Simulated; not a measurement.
# O6Sr2YRu, a composed functional: a self-consistent calculation at fixed positions

Program: an electronic-structure code (development build), plane waves with its own PAW datasets. The cell is a known structure type with other elements put in, at an estimated volume. It was generated, and needn't be a real material.

## Input

Lengths are in Å, energies in eV and positions fractional. Keys for the starting density, mixing and convergence are left out.

```yaml
crystal:
  lattice:
    - [0.0, 4.082931, 4.082931]
    - [4.082931, 0.0, 4.082931]
    - [4.082931, 4.082931, 0.0]
  atoms:
    - { symbol: O, position: [0.7343, 0.2657, 0.2657] }
    - { symbol: O, position: [0.2657, 0.7343, 0.2657] }
    - { symbol: O, position: [0.2657, 0.7343, 0.7343] }
    - { symbol: O, position: [0.7343, 0.2657, 0.7343] }
    - { symbol: O, position: [0.2657, 0.2657, 0.7343] }
    - { symbol: O, position: [0.7343, 0.7343, 0.2657] }
    - { symbol: Sr, position: [0.25, 0.25, 0.25] }
    - { symbol: Sr, position: [0.75, 0.75, 0.75] }
    - { symbol: "Y", position: [0.0, 0.0, 0.0] }
    - { symbol: Ru, position: [0.5, 0.5, 0.5] }
kpoints:
  mp_grid: { grid: [2, 2, 2], shift: [0, 0, 0] }
magnetization:
  spin_polarized: false
scf:
  occupations: { method: fermi_dirac }
hamiltonian:
  pseudopotentials: { kind: paw }
  xc:
    exchange: pbe
    correlation: pbe
    exx: { coeff: 0.126, omega: 0.169 }
basis:
  ecutwfc: 420
```

## Result

The hybrid ran on the mesh above. Its free energy and density were then corrected to a 4×4×4 mesh, by adding the change that a PBE run showed between the two meshes.

- Free energy: -20232.8422 eV per cell, -2023.2842 eV per atom (its zero depends on the PAW datasets)
- Valence electrons: 83
- k-points at the start of the run: 3
- Spin: not polarised

Electrons near each atom are the smooth valence density's integral over a sphere (radii in Å: O 0.95, Sr 1.40, Y 1.40, Ru 1.40). The spheres may overlap, only waves up to 11 Å⁻¹ are summed, and the values aren't ionic charges.

| Atom | Electrons |
|---|---|
| O 1 | 5.73 |
| O 2 | 5.73 |
| O 3 | 5.73 |
| O 4 | 5.73 |
| O 5 | 5.73 |
| O 6 | 5.73 |
| Sr 7 | 7.97 |
| Sr 8 | 7.97 |
| Y 9 | 9.39 |
| Ru 10 | 16.29 |

Long-wave Fourier components of the smooth valence density, as the integral over the cell of the density times exp(-iG·r), in electrons:

| h k l | d, Å | Re | Im |
|---|---|---|---|
| 0 0 1 | 4.715 | -7.95 | 0.00 |
| 0 1 0 | 4.715 | -7.95 | 0.00 |
| 1 0 0 | 4.715 | -7.95 | 0.00 |
| 1 1 1 | 4.715 | -7.95 | 0.00 |
| 0 1 1 | 4.083 | 17.0 | 0.00 |
| 1 0 1 | 4.083 | 17.0 | 0.00 |
| 1 1 0 | 4.083 | 17.0 | 0.00 |
| 0 1 -1 | 2.887 | 14.4 | 0.00 |
| 1 0 -1 | 2.887 | 14.4 | 0.00 |
| 1 1 2 | 2.887 | 14.4 | 0.00 |
| 1 2 1 | 2.887 | 14.4 | 0.00 |
| 1 -1 0 | 2.887 | 14.4 | 0.00 |
| 2 1 1 | 2.887 | 14.4 | 0.00 |
| 0 1 2 | 2.462 | -2.82 | 0.00 |

This state isn't known to be the ground state.
